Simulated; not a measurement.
# Ge6Zn6Sc, r2SCAN: a self-consistent calculation at fixed positions

Program: an electronic-structure code (development build), plane waves with its own PAW datasets. The cell is a known structure type with other elements put in, then strained and with its atoms displaced. It was generated, and needn't be a real material.

## Input

Lengths are in Å, energies in eV and positions fractional. Keys for the starting density, mixing and convergence are left out.

```yaml
crystal:
  lattice:
    - [5.388972, -0.017251, -0.041863]
    - [-2.709426, 4.700162, -0.023364]
    - [-0.065507, -0.080037, 8.267151]
  atoms:
    - { symbol: Ge, position: [0.986076, 0.997452, 0.196992] }
    - { symbol: Ge, position: [0.984548, 0.021964, 0.771569] }
    - { symbol: Zn, position: [0.501616, 0.005606, 0.245581] }
    - { symbol: Zn, position: [0.50939, 0.461846, 0.24629] }
    - { symbol: Zn, position: [0.008704, 0.530739, 0.262703] }
    - { symbol: Zn, position: [0.965082, 0.47323, 0.777057] }
    - { symbol: Zn, position: [0.485459, 0.478617, 0.777744] }
    - { symbol: Zn, position: [0.531907, 0.016307, 0.763456] }
    - { symbol: Sc, position: [0.008426, 0.004821, 0.509091] }
    - { symbol: Ge, position: [0.343002, 0.629835, 0.989081] }
    - { symbol: Ge, position: [0.633612, 0.276794, 0.991048] }
    - { symbol: Ge, position: [0.326241, 0.690584, 0.493056] }
    - { symbol: Ge, position: [0.655308, 0.329186, 0.499932] }
kpoints:
  mp_grid: { grid: [4, 4, 2], shift: [0.5, 0.0, 0.0] }
magnetization:
  spin_polarized: false
scf:
  occupations: { method: fermi_dirac, width: 0.0255 }
  lower_state_search: "off"
hamiltonian:
  pseudopotentials: { kind: paw }
  xc: r2scan
basis:
  ecutwfc: 500
```

## Result

- Free energy: -47905.8521 eV per cell, -3685.0655 eV per atom (its zero depends on the PAW datasets)
- Energy extrapolated to zero smearing: -47905.8446 eV per cell
- Valence electrons: 167
- k-points at the start of the run: 16
- Spin: not polarised

Electrons near each atom are the smooth valence density's integral over a sphere (radii in Å: Ge 1.40, Zn 1.40, Sc 1.40). The spheres may overlap, only waves up to 11 Å⁻¹ are summed, and the values aren't ionic charges.

| Atom | Electrons |
|---|---|
| Ge 1 | 12.93 |
| Ge 2 | 13.30 |
| Zn 3 | 11.60 |
| Zn 4 | 11.54 |
| Zn 5 | 11.49 |
| Zn 6 | 11.63 |
| Zn 7 | 11.67 |
| Zn 8 | 11.73 |
| Sc 9 | 9.87 |
| Ge 10 | 13.10 |
| Ge 11 | 13.24 |
| Ge 12 | 13.04 |
| Ge 13 | 13.11 |

Long-wave Fourier components of the smooth valence density, as its integral over the cell times exp(-iG·r), in electrons:

| h k l | d, Å | Re | Im |
|---|---|---|---|
| 0 0 1 | 8.265 | 0.55 | 1.92 |
| 0 1 0 | 4.691 | -7.63 | -9.03 |
| 1 -1 0 | 4.686 | -12.1 | -0.59 |
| 1 0 0 | 4.659 | -14.7 | 3.42 |
| 0 0 2 | 4.133 | -24.1 | 7.76 |
| 0 1 -1 | 4.114 | -9.80 | -4.54 |
| 1 0 -1 | 4.100 | -3.60 | 0.55 |
| 1 -1 -1 | 4.084 | 6.47 | 3.52 |
| 1 -1 1 | 4.069 | -5.95 | 5.23 |
| 0 1 1 | 4.046 | 0.91 | -3.77 |
| 1 0 1 | 4.019 | -10.3 | 1.41 |
| 0 1 -2 | 3.131 | -12.2 | 14.5 |
| 1 0 -2 | 3.128 | -16.5 | -0.82 |
| 1 -1 -2 | 3.106 | -11.6 | 9.90 |

This state isn't known to be the ground state.
